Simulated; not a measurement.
# Y2Zr, HSE06: a self-consistent calculation at fixed positions

Program: an electronic-structure code (development build), plane waves with its own PAW datasets. The cell is a known structure type with other elements put in, at an estimated volume. It was generated, and needn't be a real material.

## Input

Lengths are in Å, energies in eV and positions fractional. Keys for the starting density, mixing and convergence are left out.

```yaml
crystal:
  lattice:
    - [-2.365748, 2.365748, 3.020982]
    - [2.365748, -2.365748, 3.020982]
    - [2.365748, 2.365748, -3.020982]
  atoms:
    - { symbol: "Y", position: [0.75, 0.25, 0.5] }
    - { symbol: "Y", position: [0.25, 0.75, 0.5] }
    - { symbol: Zr, position: [0.0, 0.0, 0.0] }
kpoints:
  mp_grid: { grid: [3, 3, 3], shift: [0, 0, 0] }
magnetization:
  spin_polarized: false
scf:
  occupations: { method: fermi_dirac }
hamiltonian:
  pseudopotentials: { kind: paw }
  xc: hse06
basis:
  ecutwfc: 420
```

## Result

The hybrid ran on the mesh above. Its free energy and density were then corrected to a 5×5×5 mesh, by adding the change that a PBE run showed between the two meshes.

- Free energy: -11882.7673 eV per cell, -3960.9224 eV per atom (its zero depends on the PAW datasets)
- Valence electrons: 34
- k-points at the start of the run: 6
- Spin: not polarised

Electrons near each atom are the smooth valence density's integral over a sphere (radii in Å: Y 1.40, Zr 1.40). The spheres may overlap, only waves up to 11 Å⁻¹ are summed, and the values aren't ionic charges.

| Atom | Electrons |
|---|---|
| Y 1 | 9.34 |
| Y 2 | 9.34 |
| Zr 3 | 10.68 |

Long-wave Fourier components of the smooth valence density, as its integral over the cell times exp(-iG·r), in electrons:

| h k l | d, Å | Re | Im |
|---|---|---|---|
| 0 1 0 | 3.725 | 7.39 | 0.00 |
| 0 1 -1 | 3.725 | 7.39 | 0.00 |
| 1 0 0 | 3.725 | 7.39 | 0.00 |
| 1 0 -1 | 3.725 | 7.39 | 0.00 |
| 0 0 1 | 3.346 | -5.11 | 0.00 |
| 1 -1 0 | 3.346 | -5.11 | 0.00 |
| 1 1 -1 | 3.021 | -4.37 | 0.00 |
| 1 -1 1 | 2.366 | 11.9 | 0.00 |
| 1 -1 -1 | 2.366 | 11.9 | 0.00 |
| 0 2 -1 | 2.242 | 10.9 | 0.00 |
| 1 1 0 | 2.242 | 10.9 | 0.00 |
| 1 1 -2 | 2.242 | 10.9 | 0.00 |
| 2 0 -1 | 2.242 | 10.9 | 0.00 |
| 0 1 1 | 1.997 | 3.04 | 0.00 |

This state isn't known to be the ground state.
